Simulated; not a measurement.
# Fe, PBE: a self-consistent calculation at fixed positions

Program: an electronic-structure code (development build), plane waves with its own PAW datasets. The system is an isolated atom, molecule or cluster in a periodic box.

## Input

Lengths are in Å, energies in eV and positions fractional. Keys for the starting density, mixing and convergence are left out.

```yaml
crystal:
  lattice:
    - [8.417041, 0.0, 0.0]
    - [0.0, 6.447551, 0.0]
    - [0.0, 0.0, 8.611602]
  atoms:
    - { symbol: Fe, position: [0.317808, 0.007277, 0.342624] }
kpoints:
  mp_grid: { grid: [1, 1, 1], shift: [0.0, 0.0, 0.0] }
magnetization:
  spin_polarized: false
scf:
  occupations: { method: fermi_dirac }
  lower_state_search: "off"
hamiltonian:
  pseudopotentials: { kind: paw }
  xc: pbe
basis:
  ecutwfc: 420
```

## Result

- Free energy: -4473.0978 eV per cell, -4473.0978 eV per atom (its zero depends on the PAW datasets)
- Energy extrapolated to zero smearing: -4472.7169 eV per cell
- Valence electrons: 16
- k-points at the start of the run: 1
- Spin: not polarised

Electrons near each atom are the smooth valence density's integral over a sphere (radii in Å: Fe 1.40). The spheres may overlap, only waves up to 11 Å⁻¹ are summed, and the values aren't ionic charges.

| Atom | Electrons |
|---|---|
| Fe 1 | 14.77 |

Long-wave Fourier components of the smooth valence density, as its integral over the cell times exp(-iG·r), in electrons:

| h k l | d, Å | Re | Im |
|---|---|---|---|
| 0 0 1 | 8.612 | -8.33 | -12.7 |
| 1 0 0 | 8.417 | -6.25 | -13.8 |
| 0 1 0 | 6.448 | 14.5 | -0.67 |
| 1 0 1 | 6.019 | -7.69 | 12.2 |
| 1 0 -1 | 6.019 | 14.2 | 2.24 |
| 0 1 1 | 5.161 | -8.18 | -11.3 |
| 0 1 -1 | 5.161 | -7.12 | 12.0 |
| 1 1 0 | 5.118 | -6.32 | -12.4 |
| 1 -1 0 | 5.118 | -5.16 | -12.9 |
| 1 1 1 | 4.400 | -6.59 | 11.6 |
| 1 1 -1 | 4.400 | 13.3 | 1.47 |
| 1 -1 1 | 4.400 | -7.63 | 10.9 |
| 1 -1 -1 | 4.400 | 13.1 | 2.67 |
| 0 0 2 | 4.306 | -5.26 | 12.2 |

This state isn't known to be the ground state.
